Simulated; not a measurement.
# NCu, HSE06: a self-consistent calculation at fixed positions

Program: an electronic-structure code (development build), plane waves with its own PAW datasets. The cell is a known structure type with other elements put in, at an estimated volume. It was generated, and needn't be a real material.

## Input

Lengths are in Å, energies in eV and positions fractional. Keys for the starting density, mixing and convergence are left out.

```yaml
crystal:
  lattice:
    - [2.79398346, 0.0, 0.0]
    - [-1.39699173, 2.41966494, 0.0]
    - [0.0, 0.0, 2.66887912]
  atoms:
    - { symbol: "N", position: [0.3333, 0.6667, 0.5] }
    - { symbol: Cu, position: [0.0, 0.0, 0.0], spin: 1.0 }
kpoints:
  mp_grid: { grid: [7, 7, 7], shift: [0, 0, 0] }
magnetization:
  spin_polarized: true
scf:
  occupations: { method: fermi_dirac }
hamiltonian:
  pseudopotentials: { kind: paw }
  xc: hse06
basis:
  ecutwfc: 420
```

## Result

- Free energy: -7004.8578 eV per cell, -3502.4289 eV per atom (its zero depends on the PAW datasets)
- Energy extrapolated to zero smearing: -7004.8452 eV per cell
- Valence electrons: 24
- k-points at the start of the run: 64
- Spin: collinear, with every site's spin moment under 0.01 μB

Electrons near each atom are the smooth valence density's integral over a sphere (radii in Å: N 1.02, Cu 1.40). The spheres may overlap, only waves up to 11 Å⁻¹ are summed, and the values aren't ionic charges.

| Atom | Electrons |
|---|---|
| N 1 | 4.69 |
| Cu 2 | 19.15 |

Long-wave Fourier components of the smooth valence density, as its integral over the cell times exp(-iG·r), in electrons:

| h k l | d, Å | Re | Im |
|---|---|---|---|
| 0 0 1 | 2.669 | 10.7 | 0.00 |
| 0 1 0 | 2.420 | 11.7 | 2.30 |
| 1 0 0 | 2.420 | 11.7 | -2.30 |
| 1 -1 0 | 2.420 | 11.7 | 2.30 |
| 0 1 1 | 1.793 | 11.2 | -1.36 |
| 0 1 -1 | 1.793 | 11.2 | -1.36 |
| 1 0 1 | 1.793 | 11.2 | 1.36 |
| 1 0 -1 | 1.793 | 11.2 | 1.36 |
| 1 -1 1 | 1.793 | 11.2 | -1.36 |
| 1 -1 -1 | 1.793 | 11.2 | -1.36 |
| 1 1 0 | 1.397 | 8.67 | 0.00 |
| 2 -1 0 | 1.397 | 8.67 | 0.00 |
| 1 -2 0 | 1.397 | 8.67 | 0.00 |
| 0 0 2 | 1.334 | 8.10 | 0.00 |

This state isn't known to be the ground state.
